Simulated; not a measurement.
# Cs2Nd2Zn2Sb6, a composed functional: a self-consistent calculation at fixed positions

Program: an electronic-structure code (development build), plane waves with its own PAW datasets. The cell is a known structure type with other elements put in, at an estimated volume. It was generated, and needn't be a real material.

## Input

Lengths are in Å, energies in eV and positions fractional. Keys for the starting density, mixing and convergence are left out.

```yaml
crystal:
  lattice:
    - [4.348015, 0.0, 0.0]
    - [2.174008, -8.255022, 0.0]
    - [0.0, 0.0, -11.527696]
  atoms:
    - { symbol: Cs, position: [0.74394, 0.51212, 0.75] }
    - { symbol: Cs, position: [0.25606, 0.48788, 0.25] }
    - { symbol: Nd, position: [0.0, 0.0, 0.0] }
    - { symbol: Nd, position: [0.0, 0.0, 0.5] }
    - { symbol: Zn, position: [0.4603, 0.0794, 0.75] }
    - { symbol: Zn, position: [0.5397, 0.9206, 0.25] }
    - { symbol: Sb, position: [0.3767, 0.2466, 0.94239] }
    - { symbol: Sb, position: [0.6233, 0.7534, 0.44239] }
    - { symbol: Sb, position: [0.6233, 0.7534, 0.05761] }
    - { symbol: Sb, position: [0.3767, 0.2466, 0.55761] }
    - { symbol: Sb, position: [0.05892, 0.88216, 0.75] }
    - { symbol: Sb, position: [0.94108, 0.11784, 0.25] }
kpoints:
  mp_grid: { grid: [4, 2, 2], shift: [0.0, 0.5, 0.5] }
magnetization:
  spin_polarized: false
scf:
  occupations: { method: fermi_dirac }
  lower_state_search: "off"
hamiltonian:
  pseudopotentials: { kind: paw }
  xc: { exchange: { pbe: 0.31, b88: 0.69 }, correlation: lda }
basis:
  ecutwfc: 420
```

## Result

- Free energy: -72396.4999 eV per cell, -6033.0417 eV per atom (its zero depends on the PAW datasets)
- Energy extrapolated to zero smearing: -72396.0578 eV per cell
- Valence electrons: 160
- k-points at the start of the run: 4
- Spin: not polarised

Electrons near each atom are the smooth valence density's integral over a sphere (radii in Å: Cs 1.40, Nd 1.40, Zn 1.40, Sb 1.40). The spheres may overlap, only waves up to 11 Å⁻¹ are summed, and the values aren't ionic charges.

| Atom | Electrons |
|---|---|
| Cs 1 | 6.72 |
| Cs 2 | 6.72 |
| Nd 3 | 11.66 |
| Nd 4 | 11.66 |
| Zn 5 | 11.34 |
| Zn 6 | 11.34 |
| Sb 7 | 13.21 |
| Sb 8 | 13.21 |
| Sb 9 | 13.21 |
| Sb 10 | 13.21 |
| Sb 11 | 13.26 |
| Sb 12 | 13.26 |

Long-wave Fourier components of the smooth valence density, as its integral over the cell times exp(-iG·r), in electrons:

| h k l | d, Å | Re | Im |
|---|---|---|---|
| 0 1 0 | 8.255 | 51.2 | 0.00 |
| 0 1 1 | 6.712 | 10.4 | 0.00 |
| 0 1 -1 | 6.712 | -10.4 | 0.00 |
| 0 0 2 | 5.764 | 0.68 | 0.00 |
| 0 1 2 | 4.726 | -3.87 | 0.00 |
| 0 1 -2 | 4.726 | -3.87 | 0.00 |
| 1 0 0 | 4.205 | -12.3 | 0.00 |
| 1 1 0 | 4.205 | -12.3 | 0.00 |
| 0 2 0 | 4.128 | -4.38 | 0.00 |
| 1 0 1 | 3.950 | 14.1 | 0.00 |
| 1 0 -1 | 3.950 | -14.1 | 0.00 |
| 1 1 1 | 3.950 | -14.1 | 0.00 |
| 1 1 -1 | 3.950 | 14.1 | 0.00 |
| 0 2 1 | 3.886 | -3.40 | 0.00 |

This state isn't known to be the ground state.
